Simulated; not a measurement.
# S2Eu2, PBE +U: a self-consistent calculation at fixed positions

Program: an electronic-structure code (development build), plane waves with its own PAW datasets. The cell matches entry 8104348 of the Crystallography Open Database, at 0.968 times its volume per atom.

## Input

Lengths are in Å, energies in eV and positions fractional. Keys for the starting density, mixing and convergence are left out.

```yaml
crystal:
  lattice:
    - [2.9527041, 2.9527041, 5.90540821]
    - [5.90540821, 2.9527041, 2.9527041]
    - [2.9527041, 5.90540821, 2.9527041]
  atoms:
    - { symbol: S, position: [0.25, 0.25, 0.25] }
    - { symbol: S, position: [0.75, 0.75, 0.75] }
    - { symbol: Eu, position: [0.0, 0.0, 0.0] }
    - { symbol: Eu, position: [0.5, 0.5, 0.5] }
kpoints:
  mp_grid: { grid: [5, 5, 5], shift: [0.5, 0.5, 0.5] }
magnetization:
  spin_polarized: true
scf:
  occupations: { method: cold, width: 0.1926 }
hamiltonian:
  pseudopotentials: { kind: paw }
  xc: pbe
  hubbard:
    projectors: all-electron-ortho-atomic
    sites: [{ species: Eu, l: f, u_eff: 4.31 }]
basis:
  ecutwfc: 420
```

## Result

- Free energy: -19345.2134 eV per cell, -4836.3034 eV per atom (its zero depends on the PAW datasets)
- Energy extrapolated to zero smearing: -19345.2134 eV per cell
- Valence electrons: 46
- k-points at the start of the run: 19
- Spin: collinear
- Total spin moment of the cell: about 14.0 μB

Electrons near each atom are the smooth valence density's integral over a sphere (radii in Å: S 1.32, Eu 1.40). The spheres may overlap, only waves up to 11 Å⁻¹ are summed, and the values aren't ionic charges. The spin moments are the program's own, from other spheres that don't overlap.

| Atom | Electrons | Spin moment, μB |
|---|---|---|
| S 1 | 5.40 | -0.06 |
| S 2 | 5.40 | -0.06 |
| Eu 3 | 14.86 | 6.85 |
| Eu 4 | 14.86 | 6.85 |

Long-wave Fourier components of the smooth valence density, as its integral over the cell times exp(-iG·r), in electrons:

| h k l | d, Å | Re | Im |
|---|---|---|---|
| 1 0 1 | 3.409 | 15.1 | 0.00 |
| 0 1 1 | 3.409 | 15.1 | 0.00 |
| 1 1 0 | 3.409 | 15.1 | 0.00 |
| 2 2 2 | 3.409 | 15.1 | 0.00 |
| 1 1 2 | 2.953 | 24.6 | 0.00 |
| 2 1 1 | 2.953 | 24.6 | 0.00 |
| 1 2 1 | 2.953 | 24.6 | 0.00 |
| 0 1 -1 | 2.088 | 14.8 | 0.00 |
| 1 0 -1 | 2.088 | 14.8 | 0.00 |
| 1 -1 0 | 2.088 | 14.8 | 0.00 |
| 3 2 3 | 2.088 | 14.8 | 0.00 |
| 2 3 3 | 2.088 | 14.8 | 0.00 |
| 3 3 2 | 2.088 | 14.8 | 0.00 |
| 0 0 2 | 1.780 | 9.21 | 0.00 |

This state isn't known to be the ground state.
